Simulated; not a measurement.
# As2Ir3, r2SCAN: a self-consistent calculation at fixed positions

Program: an electronic-structure code (development build), plane waves with its own PAW datasets. The cell is a known structure type with other elements put in, at an estimated volume. It was generated, and needn't be a real material.

## Input

Lengths are in Å, energies in eV and positions fractional. Keys for the starting density, mixing and convergence are left out.

```yaml
crystal:
  lattice:
    - [3.45582562, 0.0, 0.0]
    - [-1.72791281, 2.9928344, 0.0]
    - [-1.72791281, 0.99761113, 8.12051567]
  atoms:
    - { symbol: As, position: [0.6, 0.4, 0.8] }
    - { symbol: As, position: [0.4, 0.6, 0.2] }
    - { symbol: Ir, position: [0.789, 0.211, 0.367] }
    - { symbol: Ir, position: [0.211, 0.789, 0.633] }
    - { symbol: Ir, position: [0.0, 0.0, 0.0] }
kpoints:
  mp_grid: { grid: [6, 6, 3], shift: [0.0, 0.0, 0.5] }
magnetization:
  spin_polarized: false
scf:
  occupations: { method: fermi_dirac }
  lower_state_search: "off"
hamiltonian:
  pseudopotentials: { kind: paw }
  xc: r2scan
basis:
  ecutwfc: 500
```

## Result

- Free energy: -45572.9295 eV per cell, -9114.5859 eV per atom (its zero depends on the PAW datasets)
- Energy extrapolated to zero smearing: -45572.8557 eV per cell
- Valence electrons: 81
- k-points at the start of the run: 34
- Spin: not polarised

Electrons near each atom are the smooth valence density's integral over a sphere (radii in Å: As 1.40, Ir 1.40). The spheres may overlap, only waves up to 11 Å⁻¹ are summed, and the values aren't ionic charges.

| Atom | Electrons |
|---|---|
| As 1 | 14.59 |
| As 2 | 14.59 |
| Ir 3 | 16.04 |
| Ir 4 | 16.04 |
| Ir 5 | 16.09 |

Long-wave Fourier components of the smooth valence density, as its integral over the cell times exp(-iG·r), in electrons:

| h k l | d, Å | Re | Im |
|---|---|---|---|
| 0 0 1 | 8.120 | 3.28 | 0.00 |
| 0 0 2 | 4.060 | -9.07 | 0.00 |
| 1 0 0 | 2.970 | -1.42 | 0.00 |
| 1 -1 -1 | 2.970 | -1.42 | 0.00 |
| 0 1 0 | 2.970 | -1.42 | 0.00 |
| 0 1 1 | 2.906 | -1.32 | 0.00 |
| 1 0 -1 | 2.906 | -1.32 | 0.00 |
| 1 -1 0 | 2.906 | -1.32 | 0.00 |
| 0 0 3 | 2.707 | 8.50 | 0.00 |
| 1 0 1 | 2.686 | 3.88 | 0.00 |
| 0 1 -1 | 2.686 | 3.88 | 0.00 |
| 1 -1 -2 | 2.686 | 3.88 | 0.00 |
| 1 -1 1 | 2.550 | 41.7 | 0.00 |
| 0 1 2 | 2.550 | 41.7 | 0.00 |

This state isn't known to be the ground state.
